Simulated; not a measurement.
# Pt3Pu, PBE: a self-consistent calculation at fixed positions

Program: an electronic-structure code (development build), plane waves with its own PAW datasets. The cell matches entry 1523570 of the Crystallography Open Database, at 1.008 times its volume per atom.

## Input

Lengths are in Å, energies in eV and positions fractional. Keys for the starting density, mixing and convergence are left out.

```yaml
crystal:
  lattice:
    - [4.115964, 0.0, 0.0]
    - [0.0, 4.115964, 0.0]
    - [0.0, 0.0, 4.115964]
  atoms:
    - { symbol: Pt, position: [0.0, 0.5, 0.5] }
    - { symbol: Pt, position: [0.5, 0.0, 0.5] }
    - { symbol: Pt, position: [0.5, 0.5, 0.0] }
    - { symbol: Pu, position: [0.0, 0.0, 0.0] }
kpoints:
  mp_grid: { grid: [5, 5, 5], shift: [0.0, 0.0, 0.0] }
magnetization:
  spin_polarized: false
scf:
  occupations: { method: fermi_dirac }
  lower_state_search: "off"
hamiltonian:
  pseudopotentials: { kind: paw }
  xc: pbe
basis:
  ecutwfc: 420
```

## Result

- Free energy: -52641.9085 eV per cell, -13160.4771 eV per atom (its zero depends on the PAW datasets)
- Energy extrapolated to zero smearing: -52641.6016 eV per cell
- Valence electrons: 70
- k-points at the start of the run: 10
- Spin: not polarised

Electrons near each atom are the smooth valence density's integral over a sphere (radii in Å: Pt 1.40, Pu 1.40). The spheres may overlap, only waves up to 11 Å⁻¹ are summed, and the values aren't ionic charges.

| Atom | Electrons |
|---|---|
| Pt 1 | 17.04 |
| Pt 2 | 17.04 |
| Pt 3 | 17.04 |
| Pu 4 | 13.43 |

Long-wave Fourier components of the smooth valence density, as the integral over the cell of the density times exp(-iG·r), in electrons:

| h k l | d, Å | Re | Im |
|---|---|---|---|
| 0 0 1 | 4.116 | -3.30 | 0.00 |
| 0 1 0 | 4.116 | -3.30 | 0.00 |
| 1 0 0 | 4.116 | -3.30 | 0.00 |
| 0 1 1 | 2.910 | -3.48 | 0.00 |
| 0 1 -1 | 2.910 | -3.48 | 0.00 |
| 1 0 1 | 2.910 | -3.48 | 0.00 |
| 1 0 -1 | 2.910 | -3.48 | 0.00 |
| 1 1 0 | 2.910 | -3.48 | 0.00 |
| 1 -1 0 | 2.910 | -3.48 | 0.00 |
| 1 1 1 | 2.376 | 29.9 | 0.00 |
| 1 1 -1 | 2.376 | 29.9 | 0.00 |
| 1 -1 1 | 2.376 | 29.9 | 0.00 |
| 1 -1 -1 | 2.376 | 29.9 | 0.00 |
| 0 0 2 | 2.058 | 23.7 | 0.00 |

This state isn't known to be the ground state.
